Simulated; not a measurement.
# Nb4Ir4Ge4, a composed functional: a self-consistent calculation at fixed positions

Program: an electronic-structure code (development build), plane waves with its own PAW datasets. The cell is a slab in vacuum. It was generated, and needn't be a real material.

## Input

Lengths are in Å, energies in eV and positions fractional. Keys for the starting density, mixing and convergence are left out.

```yaml
crystal:
  lattice:
    - [6.589483, 0.0, 0.0]
    - [-0.281532, -7.981003, 0.0]
    - [0.0, 0.0, 19.28748127]
  atoms:
    - { symbol: Nb, position: [0.990665, 0.6828, 0.55380441] }
    - { symbol: Nb, position: [0.538555, 0.175937, 0.45250312] }
    - { symbol: Nb, position: [0.49296, 0.826359, 0.55117982] }
    - { symbol: Nb, position: [0.044392, 0.321625, 0.45256621] }
    - { symbol: Ir, position: [0.331995, 0.448653, 0.55086121] }
    - { symbol: Ir, position: [0.161267, 0.932134, 0.44070036] }
    - { symbol: Ir, position: [0.842392, 0.085184, 0.54535889] }
    - { symbol: Ir, position: [0.647495, 0.574853, 0.44658281] }
    - { symbol: Ge, position: [0.762026, 0.367928, 0.55929964] }
    - { symbol: Ge, position: [0.753972, 0.878369, 0.45643999] }
    - { symbol: Ge, position: [0.233412, 0.126406, 0.54433208] }
    - { symbol: Ge, position: [0.265549, 0.64935, 0.44212622] }
kpoints:
  mp_grid: { grid: [3, 3, 1], shift: [0.5, 0.0, 0.0] }
magnetization:
  spin_polarized: false
scf:
  occupations: { method: fermi_dirac }
  lower_state_search: "off"
hamiltonian:
  pseudopotentials: { kind: paw }
  xc: { exchange: { b88: 0.89, rpbe: 0.11 }, correlation: vwn5 }
efield:
  axis: 3
  dipole_correction: true
  amplitude: 0.173
basis:
  ecutwfc: 420
```

## Result

- Free energy: -84054.2971 eV per cell, -7004.5248 eV per atom (its zero depends on the PAW datasets)
- Energy extrapolated to zero smearing: -84053.9475 eV per cell
- Valence electrons: 176
- k-points at the start of the run: 5
- Spin: not polarised

Electrons near each atom are the smooth valence density's integral over a sphere (radii in Å: Nb 1.40, Ir 1.40, Ge 1.40). The spheres may overlap, only waves up to 11 Å⁻¹ are summed, and the values aren't ionic charges.

| Atom | Electrons |
|---|---|
| Nb 1 | 10.97 |
| Nb 2 | 11.06 |
| Nb 3 | 11.07 |
| Nb 4 | 11.06 |
| Ir 5 | 15.75 |
| Ir 6 | 15.85 |
| Ir 7 | 16.02 |
| Ir 8 | 15.75 |
| Ge 9 | 13.00 |
| Ge 10 | 13.23 |
| Ge 11 | 13.10 |
| Ge 12 | 13.08 |

Long-wave Fourier components of the smooth valence density, as the integral over the cell of the density times exp(-iG·r), in electrons:

| h k l | d, Å | Re | Im |
|---|---|---|---|
| 0 0 1 | 19.288 | -164 | -0.78 |
| 0 0 2 | 9.644 | 132 | 1.20 |
| 0 1 0 | 7.981 | 1.74 | 1.32 |
| 0 1 1 | 7.375 | 6.05 | -2.74 |
| 0 1 -1 | 7.375 | -10.3 | 1.07 |
| 1 0 0 | 6.585 | 0.98 | -1.42 |
| 0 0 3 | 6.429 | -87.8 | -1.09 |
| 1 0 1 | 6.232 | -3.33 | 2.41 |
| 1 0 -1 | 6.232 | 1.58 | -0.30 |
| 0 1 2 | 6.149 | -11.9 | 2.76 |
| 0 1 -2 | 6.149 | 18.2 | -3.68 |
| 1 0 2 | 5.438 | 4.61 | -2.63 |
| 1 0 -2 | 5.438 | -3.41 | 2.44 |
| 1 -1 0 | 5.170 | 8.19 | 6.49 |

This state isn't known to be the ground state.
